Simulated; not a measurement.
# Ru2PdRhAs2, a composed functional: a self-consistent calculation at fixed positions

Program: an electronic-structure code (development build), plane waves with its own PAW datasets. The cell is a crystal's, with a point defect. It was generated, and needn't be a real material.

## Input

Lengths are in Å, energies in eV and positions fractional. Keys for the starting density, mixing and convergence are left out.

```yaml
crystal:
  lattice:
    - [3.554882, -0.015965, 0.007679]
    - [-0.015965, 3.647906, 0.012856]
    - [0.01332, 0.0223, 6.70293]
  atoms:
    - { symbol: Ru, position: [0.75568, 0.250532, 0.991917] }
    - { symbol: Ru, position: [0.249564, 0.758205, 0.003243] }
    - { symbol: Pd, position: [0.245749, 0.242123, 0.357997] }
    - { symbol: Rh, position: [0.744696, 0.771201, 0.625885] }
    - { symbol: As, position: [0.254863, 0.255069, 0.755555] }
    - { symbol: As, position: [0.749441, 0.770908, 0.243599] }
kpoints:
  mp_grid: { grid: [3, 3, 2], shift: [0, 0, 0] }
magnetization:
  spin_polarized: false
scf:
  occupations: { method: fermi_dirac, width: 0.02 }
hamiltonian:
  pseudopotentials: { kind: paw }
  xc: { exchange: pbe, correlation: pbe, exx: { coeff: 0.171 } }
basis:
  ecutwfc: 420
```

## Result

The hybrid ran on the mesh above. Its free energy and density were then corrected to a 5×5×3 mesh, by adding the change that a PBE run showed between the two meshes.

- Free energy: -34850.9208 eV per cell, -5808.4868 eV per atom (its zero depends on the PAW datasets)
- Valence electrons: 97
- k-points at the start of the run: 10
- Spin: not polarised

Electrons near each atom are the smooth valence density's integral over a sphere (radii in Å: Ru 1.40, Pd 1.40, Rh 1.40, As 1.40). The spheres may overlap, only waves up to 11 Å⁻¹ are summed, and the values aren't ionic charges.

| Atom | Electrons |
|---|---|
| Ru 1 | 15.78 |
| Ru 2 | 15.77 |
| Pd 3 | 17.37 |
| Rh 4 | 16.21 |
| As 5 | 14.66 |
| As 6 | 14.68 |

Long-wave Fourier components of the smooth valence density, as its integral over the cell times exp(-iG·r), in electrons:

| h k l | d, Å | Re | Im |
|---|---|---|---|
| 0 0 1 | 6.703 | 8.58 | -1.37 |
| 0 1 0 | 3.648 | 3.98 | -1.15 |
| 1 0 0 | 3.555 | -0.01 | -0.96 |
| 0 0 2 | 3.351 | -2.97 | 1.20 |
| 0 1 1 | 3.213 | 3.06 | -1.28 |
| 0 1 -1 | 3.195 | -4.87 | 0.95 |
| 1 0 1 | 3.146 | 2.95 | -1.01 |
| 1 0 -1 | 3.135 | -2.08 | 0.55 |
| 1 -1 0 | 2.557 | 20.6 | 2.34 |
| 1 1 0 | 2.535 | -20.5 | 1.12 |
| 0 1 2 | 2.476 | 20.3 | 1.23 |
| 0 1 -2 | 2.459 | -21.3 | 2.90 |
| 1 0 2 | 2.444 | 19.0 | 2.48 |
| 1 0 -2 | 2.433 | -17.8 | 1.35 |

This state isn't known to be the ground state.
